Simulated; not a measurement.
# Ni2Te2, r2SCAN +U: a self-consistent calculation at fixed positions

Program: an electronic-structure code (development build), plane waves with its own PAW datasets. The cell is a known structure type with other elements put in, at an estimated volume. It was generated, and needn't be a real material.

## Input

Lengths are in Å, energies in eV and positions fractional. Keys for the starting density, mixing and convergence are left out.

```yaml
crystal:
  lattice:
    - [2.84611077, 2.84611077, 0.0]
    - [-2.84611077, 2.84611077, 0.0]
    - [0.0, 0.0, 5.69222153]
  atoms:
    - { symbol: Ni, position: [0.0, 0.0, 0.0], spin: 2.0 }
    - { symbol: Ni, position: [0.5, 0.5, 0.5], spin: 2.0 }
    - { symbol: Te, position: [0.0, 0.0, 0.5] }
    - { symbol: Te, position: [0.5, 0.5, 0.0] }
kpoints:
  mp_grid: { grid: [5, 5, 3], shift: [0.5, 0.5, 0.0] }
magnetization:
  spin_polarized: true
scf:
  occupations: { method: gaussian, width: 0.0772 }
hamiltonian:
  pseudopotentials: { kind: paw }
  xc: r2scan
  hubbard:
    projectors: all-electron-ortho-atomic
    sites: [{ species: Ni, l: d, u_eff: 3.84 }]
basis:
  ecutwfc: 500
```

## Result

- Free energy: -25677.7122 eV per cell, -6419.4281 eV per atom (its zero depends on the PAW datasets)
- Energy extrapolated to zero smearing: -25677.7103 eV per cell
- Valence electrons: 68
- k-points at the start of the run: 38 (the crystal's symmetry wasn't imposed)
- Spin: collinear
- Total spin moment of the cell: about 3.3 μB

Electrons near each atom are the smooth valence density's integral over a sphere (radii in Å: Ni 1.38, Te 1.40). The spheres may overlap, only waves up to 11 Å⁻¹ are summed, and the values aren't ionic charges. The spin moments are the program's own, from other spheres that don't overlap.

| Atom | Electrons | Spin moment, μB |
|---|---|---|
| Ni 1 | 17.09 | 1.32 |
| Ni 2 | 16.98 | 1.65 |
| Te 3 | 14.05 | 0.11 |
| Te 4 | 14.07 | 0.03 |

Long-wave Fourier components of the smooth valence density, as the integral over the cell of the density times exp(-iG·r), in electrons:

| h k l | d, Å | Re | Im |
|---|---|---|---|
| 0 0 1 | 5.692 | 0.09 | 0.00 |
| 0 1 0 | 4.025 | 0.09 | 0.00 |
| 1 0 0 | 4.025 | 0.09 | 0.00 |
| 0 1 1 | 3.286 | 7.82 | 0.00 |
| 0 1 -1 | 3.286 | 7.82 | 0.00 |
| 1 0 1 | 3.286 | 7.82 | 0.00 |
| 1 0 -1 | 3.286 | 7.82 | 0.00 |
| 1 1 0 | 2.846 | 44.1 | 0.00 |
| 1 -1 0 | 2.846 | 44.1 | 0.00 |
| 0 0 2 | 2.846 | 44.1 | 0.00 |
| 1 1 1 | 2.546 | 0.10 | 0.00 |
| 1 1 -1 | 2.546 | 0.10 | 0.00 |
| 1 -1 1 | 2.546 | 0.10 | 0.00 |
| 1 -1 -1 | 2.546 | 0.10 | 0.00 |

This state isn't known to be the ground state.
